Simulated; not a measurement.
# Sc2Fe2O6, PBE: a self-consistent calculation at fixed positions

Program: an electronic-structure code (development build), plane waves with its own PAW datasets. The cell matches entry 4122825 of the Crystallography Open Database, at 1.005 times its volume per atom.

## Input

Lengths are in Å, energies in eV and positions fractional. Keys for the starting density, mixing and convergence are left out.

```yaml
crystal:
  lattice:
    - [2.602474, 4.507616, 0.0]
    - [-2.602474, 4.507616, 0.0]
    - [0.0, -3.005074, 4.652713]
  atoms:
    - { symbol: Sc, position: [0.2105, 0.2105, 0.6315] }
    - { symbol: Sc, position: [0.7105, 0.7105, 0.1315] }
    - { symbol: Fe, position: [0.0, 0.0, 0.0] }
    - { symbol: Fe, position: [0.5, 0.5, 0.5] }
    - { symbol: O, position: [0.1205, 0.3997, 0.3135] }
    - { symbol: O, position: [0.7933, 0.1205, 0.3135] }
    - { symbol: O, position: [0.3997, 0.7933, 0.3135] }
    - { symbol: O, position: [0.2933, 0.8997, 0.8135] }
    - { symbol: O, position: [0.8997, 0.6205, 0.8135] }
    - { symbol: O, position: [0.6205, 0.2933, 0.8135] }
kpoints:
  mp_grid: { grid: [4, 4, 4], shift: [0.0, 0.0, 0.5] }
magnetization:
  spin_polarized: false
scf:
  occupations: { method: fermi_dirac }
  lower_state_search: "off"
hamiltonian:
  pseudopotentials: { kind: paw }
  xc: pbe
basis:
  ecutwfc: 420
```

## Result

- Free energy: -16644.2367 eV per cell, -1664.4237 eV per atom (its zero depends on the PAW datasets)
- Energy extrapolated to zero smearing: -16644.0426 eV per cell
- Valence electrons: 90
- k-points at the start of the run: 10
- Spin: not polarised

Electrons near each atom are the smooth valence density's integral over a sphere (radii in Å: Sc 1.40, Fe 1.40, O 0.95). The spheres may overlap, only waves up to 11 Å⁻¹ are summed, and the values aren't ionic charges.

| Atom | Electrons |
|---|---|
| Sc 1 | 10.06 |
| Sc 2 | 10.06 |
| Fe 3 | 15.98 |
| Fe 4 | 15.98 |
| O 5 | 5.68 |
| O 6 | 5.68 |
| O 7 | 5.68 |
| O 8 | 5.68 |
| O 9 | 5.68 |
| O 10 | 5.68 |

Long-wave Fourier components of the smooth valence density, as its integral over the cell times exp(-iG·r), in electrons:

| h k l | d, Å | Re | Im |
|---|---|---|---|
| 0 1 -1 | 3.787 | 14.3 | 10.1 |
| 1 0 -1 | 3.787 | 14.3 | 10.1 |
| 1 1 0 | 3.787 | 14.3 | -10.1 |
| 0 1 1 | 2.759 | 24.8 | 9.44 |
| 1 0 1 | 2.759 | 24.8 | 9.44 |
| 1 1 -2 | 2.759 | 24.8 | -9.44 |
| 1 -1 0 | 2.603 | 20.3 | 0.00 |
| 1 2 -1 | 2.603 | 20.3 | 0.00 |
| 2 1 -1 | 2.603 | 20.3 | 0.00 |
| 0 0 2 | 2.326 | 3.20 | 5.74 |
| 1 2 -2 | 2.271 | -16.2 | -6.84 |
| 1 -1 1 | 2.271 | 16.2 | -6.84 |
| 1 -1 -1 | 2.271 | -16.2 | -6.84 |
| 2 1 -2 | 2.271 | 16.2 | 6.84 |

This state isn't known to be the ground state.
